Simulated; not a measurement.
# YbS2Ru, CAM-B3LYP: a self-consistent calculation at fixed positions

Program: an electronic-structure code (development build), plane waves with its own PAW datasets. The cell is a known structure type with other elements put in, at an estimated volume. It was generated, and needn't be a real material.

## Input

Lengths are in Å, energies in eV and positions fractional. Keys for the starting density, mixing and convergence are left out.

```yaml
crystal:
  lattice:
    - [1.821638, 3.155166, 0.0]
    - [-1.821638, 3.155166, 0.0]
    - [0.0, -2.103444, 6.872021]
  atoms:
    - { symbol: Yb, position: [0.5, 0.5, 0.5] }
    - { symbol: S, position: [0.2309, 0.2309, 0.6927] }
    - { symbol: S, position: [0.7691, 0.7691, 0.3073] }
    - { symbol: Ru, position: [0.0, 0.0, 0.0] }
kpoints:
  mp_grid: { grid: [4, 4, 2], shift: [0, 0, 0] }
magnetization:
  spin_polarized: false
scf:
  occupations: { method: fermi_dirac }
hamiltonian:
  pseudopotentials: { kind: paw }
  xc: cam_b3lyp
basis:
  ecutwfc: 420
```

## Result

The hybrid ran on the mesh above. Its free energy and density were then corrected to a 6×6×3 mesh, by adding the change that a BLYP run showed between the two meshes.

- Free energy: -21527.7577 eV per cell, -5381.9394 eV per atom (its zero depends on the PAW datasets)
- Valence electrons: 52
- k-points at the start of the run: 14
- Spin: not polarised

Electrons near each atom are the smooth valence density's integral over a sphere (radii in Å: Yb 1.40, S 1.32, Ru 1.40). The spheres may overlap, only waves up to 11 Å⁻¹ are summed, and the values aren't ionic charges.

| Atom | Electrons |
|---|---|
| Yb 1 | 22.62 |
| S 2 | 5.55 |
| S 3 | 5.55 |
| Ru 4 | 14.36 |

Long-wave Fourier components of the smooth valence density, as its integral over the cell times exp(-iG·r), in electrons:

| h k l | d, Å | Re | Im |
|---|---|---|---|
| 0 0 1 | 6.872 | -11.3 | 0.00 |
| 0 0 2 | 3.436 | 23.5 | 0.00 |
| 0 1 0 | 3.119 | -6.36 | 0.00 |
| 1 1 -1 | 3.119 | -6.36 | 0.00 |
| 1 0 0 | 3.119 | -6.36 | 0.00 |
| 0 1 -1 | 3.017 | 21.0 | 0.00 |
| 1 0 -1 | 3.017 | 21.0 | 0.00 |
| 1 1 0 | 3.017 | 21.0 | 0.00 |
| 1 1 -2 | 2.691 | 27.8 | 0.00 |
| 0 1 1 | 2.691 | 27.9 | 0.00 |
| 1 0 1 | 2.691 | 27.9 | 0.00 |
| 0 1 -2 | 2.506 | -4.54 | 0.00 |
| 1 1 1 | 2.506 | -4.54 | 0.00 |
| 1 0 -2 | 2.506 | -4.54 | 0.00 |

This state isn't known to be the ground state.
